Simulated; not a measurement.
# WCu2S4TiF6Zr, r2SCAN: a self-consistent calculation at fixed positions

Program: an electronic-structure code (development build), plane waves with its own PAW datasets. The cell is a stack of two films. It was generated, and needn't be a real material.

## Input

Lengths are in Å, energies in eV and positions fractional. Keys for the starting density, mixing and convergence are left out.

```yaml
crystal:
  lattice:
    - [6.0087, 0.002956, 0.018118]
    - [-2.591054, 4.940576, -0.007213]
    - [0.030168, 0.001235, 10.05785]
  atoms:
    - { symbol: W, position: [0.912211, 0.625854, 0.376858] }
    - { symbol: Cu, position: [0.70459, 0.517383, 0.11743] }
    - { symbol: Cu, position: [0.907463, 0.128331, 0.371285] }
    - { symbol: S, position: [0.389032, 0.572791, 0.061116] }
    - { symbol: S, position: [0.221285, 0.518202, 0.436434] }
    - { symbol: S, position: [0.604783, 0.234142, 0.314539] }
    - { symbol: S, position: [0.945948, 0.893899, 0.211138] }
    - { symbol: Ti, position: [0.549205, 0.984415, 0.607758] }
    - { symbol: F, position: [0.512459, 0.495799, 0.93678] }
    - { symbol: F, position: [0.874817, 0.151435, 0.719811] }
    - { symbol: F, position: [0.398266, 0.666583, 0.726309] }
    - { symbol: F, position: [0.095297, 0.055763, 0.94137] }
    - { symbol: F, position: [0.076591, 0.522989, 0.940046] }
    - { symbol: F, position: [0.408223, 0.203687, 0.708443] }
    - { symbol: Zr, position: [0.235725, 0.385589, 0.830859] }
kpoints:
  mp_grid: { grid: [4, 4, 2], shift: [0.0, 0.0, 0.5] }
magnetization:
  spin_polarized: false
scf:
  occupations: { method: fermi_dirac }
  lower_state_search: "off"
hamiltonian:
  pseudopotentials: { kind: paw }
  xc: r2scan
basis:
  ecutwfc: 500
```

## Result

- Free energy: -38841.2787 eV per cell, -2589.4186 eV per atom (its zero depends on the PAW datasets)
- Energy extrapolated to zero smearing: -38841.1294 eV per cell
- Valence electrons: 142
- k-points at the start of the run: 16
- Spin: not polarised

Electrons near each atom are the smooth valence density's integral over a sphere (radii in Å: W 1.40, Cu 1.40, S 1.32, Ti 1.40, F 0.96, Zr 1.40). The spheres may overlap, only waves up to 11 Å⁻¹ are summed, and the values aren't ionic charges.

| Atom | Electrons |
|---|---|
| W 1 | 12.64 |
| Cu 2 | 18.83 |
| Cu 3 | 18.96 |
| S 4 | 6.12 |
| S 5 | 5.44 |
| S 6 | 5.52 |
| S 7 | 5.69 |
| Ti 8 | 10.71 |
| F 9 | 7.02 |
| F 10 | 6.73 |
| F 11 | 6.94 |
| F 12 | 6.75 |
| F 13 | 6.84 |
| F 14 | 6.76 |
| Zr 15 | 11.49 |

Long-wave Fourier components of the smooth valence density, as its integral over the cell times exp(-iG·r), in electrons:

| h k l | d, Å | Re | Im |
|---|---|---|---|
| 0 0 1 | 10.058 | 2.33 | -5.36 |
| 1 0 0 | 5.323 | 7.48 | 13.7 |
| 0 0 2 | 5.029 | -5.85 | 16.1 |
| 0 1 0 | 4.942 | -18.1 | -14.1 |
| 1 -1 0 | 4.941 | 11.9 | 11.4 |
| 1 0 1 | 4.715 | 24.9 | -31.2 |
| 1 0 -1 | 4.694 | -40.7 | 12.8 |
| 1 -1 1 | 4.443 | 2.64 | -20.1 |
| 0 1 1 | 4.436 | -23.1 | 12.3 |
| 0 1 -1 | 4.435 | -37.8 | -2.27 |
| 1 -1 -1 | 4.426 | 44.1 | -10.2 |
| 1 0 2 | 3.665 | 16.0 | 34.2 |
| 1 0 -2 | 3.646 | -9.58 | -40.2 |
| 1 -1 2 | 3.533 | -20.5 | 1.14 |

This state isn't known to be the ground state.
